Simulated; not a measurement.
# Sb2Ni4Li6O12, a composed functional: a self-consistent calculation at fixed positions

Program: an electronic-structure code (development build), plane waves with its own PAW datasets. The cell is a crystal's, with a point defect. It was generated, and needn't be a real material.

## Input

Lengths are in Å, energies in eV and positions fractional. Keys for the starting density, mixing and convergence are left out.

```yaml
crystal:
  lattice:
    - [2.632948, 4.455841, 0.023481]
    - [3.555155, -0.006575, 4.885354]
    - [4.672808, -4.639475, -5.024079]
  atoms:
    - { symbol: Sb, position: [0.986171, 0.996138, 0.99532], spin: 0.0 }
    - { symbol: Sb, position: [0.499012, 0.494006, 0.477294], spin: 0.0 }
    - { symbol: Ni, position: [0.490565, 0.83057, 0.835353], spin: 2.0 }
    - { symbol: Ni, position: [0.983954, 0.345859, 0.336063], spin: 2.0 }
    - { symbol: Ni, position: [0.007238, 0.660125, 0.676089], spin: 2.0 }
    - { symbol: Ni, position: [0.506427, 0.166657, 0.174802], spin: 2.0 }
    - { symbol: Li, position: [0.50704, 0.664402, 0.170721], spin: 0.0 }
    - { symbol: Li, position: [0.013733, 0.169643, 0.671817], spin: 0.0 }
    - { symbol: O, position: [0.983903, 0.849972, 0.337646], spin: 0.0 }
    - { symbol: Li, position: [0.517092, 0.315944, 0.827794], spin: 0.0 }
    - { symbol: Li, position: [0.494003, 0.982776, 0.502288], spin: 0.0 }
    - { symbol: Li, position: [0.004094, 0.493699, 0.005016], spin: 0.0 }
    - { symbol: O, position: [0.766294, 0.994688, 0.767151], spin: 0.0 }
    - { symbol: O, position: [0.270929, 0.50146, 0.263993], spin: 0.0 }
    - { symbol: O, position: [0.748378, 0.496542, 0.739121], spin: 0.0 }
    - { symbol: O, position: [0.220063, 0.992084, 0.232699], spin: 0.0 }
    - { symbol: O, position: [0.735617, 0.655381, 0.413312], spin: 0.0 }
    - { symbol: O, position: [0.231406, 0.157815, 0.935057], spin: 0.0 }
    - { symbol: O, position: [0.238301, 0.675538, 0.913874], spin: 0.0 }
    - { symbol: O, position: [0.722514, 0.170812, 0.399211], spin: 0.0 }
    - { symbol: O, position: [0.779064, 0.845769, 0.076399], spin: 0.0 }
    - { symbol: Li, position: [0.256654, 0.360084, 0.593688], spin: 0.0 }
    - { symbol: O, position: [0.296141, 0.794793, 0.578825], spin: 0.0 }
    - { symbol: O, position: [0.77376, 0.311469, 0.097151], spin: 0.0 }
kpoints:
  mp_grid: { grid: [4, 3, 3], shift: [0.5, 0.0, 0.0] }
magnetization:
  spin_polarized: true
scf:
  occupations: { method: gaussian, width: 0.1022 }
hamiltonian:
  pseudopotentials: { kind: paw }
  xc: { exchange: { b88: 0.66, rpbe: 0.34 }, correlation: lda }
basis:
  ecutwfc: 420
```

## Result

- Free energy: -44784.1098 eV per cell, -1866.0046 eV per atom (its zero depends on the PAW datasets)
- Energy extrapolated to zero smearing: -44784.1061 eV per cell
- Valence electrons: 192
- k-points at the start of the run: 18
- Spin: collinear
- Total spin moment of the cell: about 4.1 μB

Electrons near each atom are the smooth valence density's integral over a sphere (radii in Å: Sb 1.40, Ni 1.38, Li 1.40, O 0.95). The spheres may overlap, only waves up to 11 Å⁻¹ are summed, and the values aren't ionic charges. The spin moments are the program's own, from other spheres that don't overlap.

| Atom | Electrons | Spin moment, μB |
|---|---|---|
| Sb 1 | 13.95 | 0.00 |
| Sb 2 | 13.97 | 0.02 |
| Ni 3 | 17.43 | 1.43 |
| Ni 4 | 17.61 | 1.16 |
| Ni 5 | 17.58 | 0.95 |
| Ni 6 | 17.59 | 1.38 |
| Li 7 | 3.02 | 0.00 |
| Li 8 | 2.85 | 0.00 |
| O 9 | 5.19 | -1.55 |
| Li 10 | 2.99 | 0.00 |
| Li 11 | 3.04 | 0.00 |
| Li 12 | 3.07 | 0.01 |
| O 13 | 5.76 | 0.05 |
| O 14 | 5.75 | 0.09 |
| O 15 | 5.66 | 0.18 |
| O 16 | 5.62 | -0.09 |
| O 17 | 5.74 | 0.05 |
| O 18 | 5.74 | 0.09 |
| O 19 | 5.72 | 0.12 |
| O 20 | 5.69 | 0.04 |
| O 21 | 5.77 | 0.02 |
| Li 22 | 3.85 | -0.02 |
| O 23 | 5.72 | 0.01 |
| O 24 | 5.76 | 0.11 |

Long-wave Fourier components of the smooth valence density, as the integral over the cell of the density times exp(-iG·r), in electrons:

| h k l | d, Å | Re | Im |
|---|---|---|---|
| 0 0 1 | 8.074 | 1.99 | -6.92 |
| 0 1 0 | 5.728 | 1.04 | 6.04 |
| 0 1 -1 | 4.922 | 77.4 | -2.51 |
| 1 0 0 | 4.871 | 3.52 | 5.30 |
| 1 0 -1 | 4.500 | -6.21 | -2.70 |
| 0 1 1 | 4.456 | -6.39 | -2.83 |
| 1 1 0 | 4.361 | 1.00 | 2.45 |
| 1 1 -1 | 4.254 | -5.50 | 4.33 |
| 0 0 2 | 4.037 | -14.8 | 11.0 |
| 1 0 1 | 3.904 | -2.11 | -1.95 |
| 1 1 1 | 3.523 | 1.66 | -1.56 |
| 0 1 -2 | 3.476 | 3.33 | 2.69 |
| 1 0 -2 | 3.385 | -1.32 | -0.56 |
| 1 1 -2 | 3.359 | -6.26 | -5.98 |

This state isn't known to be the ground state.
